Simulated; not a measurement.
# Cl2Zr, PBE: a self-consistent calculation at fixed positions

Program: an electronic-structure code (development build), plane waves with its own PAW datasets. The cell matches entry 1530902 of the Crystallography Open Database, at 1.002 times its volume per atom.

## Input

Lengths are in Å, energies in eV and positions fractional. Keys for the starting density, mixing and convergence are left out.

```yaml
crystal:
  lattice:
    - [1.6921491, 0.97696343, 6.46438982]
    - [-1.6921491, 0.97696343, 6.46438982]
    - [0.0, -1.95392687, 6.46438982]
  atoms:
    - { symbol: Cl, position: [0.421, 0.421, 0.421] }
    - { symbol: Zr, position: [0.0, 0.0, 0.0] }
    - { symbol: Cl, position: [0.246, 0.246, 0.246] }
kpoints:
  mp_grid: { grid: [6, 6, 6], shift: [0.0, 0.0, 0.0] }
magnetization:
  spin_polarized: false
scf:
  occupations: { method: gaussian, width: 0.0446 }
  lower_state_search: "off"
hamiltonian:
  pseudopotentials: { kind: paw }
  xc: pbe
basis:
  ecutwfc: 420
```

## Result

- Free energy: -6347.8237 eV per cell, -2115.9412 eV per atom (its zero depends on the PAW datasets)
- Energy extrapolated to zero smearing: -6347.8237 eV per cell
- Valence electrons: 26
- k-points at the start of the run: 32
- Spin: not polarised

Electrons near each atom are the smooth valence density's integral over a sphere (radii in Å: Cl 1.28, Zr 1.40). The spheres may overlap, only waves up to 11 Å⁻¹ are summed, and the values aren't ionic charges.

| Atom | Electrons |
|---|---|
| Cl 1 | 6.31 |
| Zr 2 | 10.13 |
| Cl 3 | 6.31 |

Long-wave Fourier components of the smooth valence density, as its integral over the cell times exp(-iG·r), in electrons:

| h k l | d, Å | Re | Im |
|---|---|---|---|
| 1 1 1 | 6.464 | 9.09 | 0.00 |
| 2 2 2 | 3.232 | -1.04 | 0.05 |
| 0 1 0 | 2.898 | 2.79 | -4.83 |
| 0 0 1 | 2.898 | 2.79 | -4.83 |
| 1 0 0 | 2.898 | 2.79 | -4.83 |
| 0 1 1 | 2.805 | 3.96 | 2.43 |
| 1 0 1 | 2.805 | 3.96 | 2.43 |
| 1 1 0 | 2.805 | 3.96 | 2.43 |
| 1 2 1 | 2.508 | 6.14 | 2.65 |
| 1 1 2 | 2.508 | 6.14 | 2.65 |
| 2 1 1 | 2.508 | 6.14 | 2.65 |
| 1 2 2 | 2.338 | 6.17 | -3.58 |
| 2 1 2 | 2.338 | 6.17 | -3.58 |
| 2 2 1 | 2.338 | 6.17 | -3.58 |

This state isn't known to be the ground state.
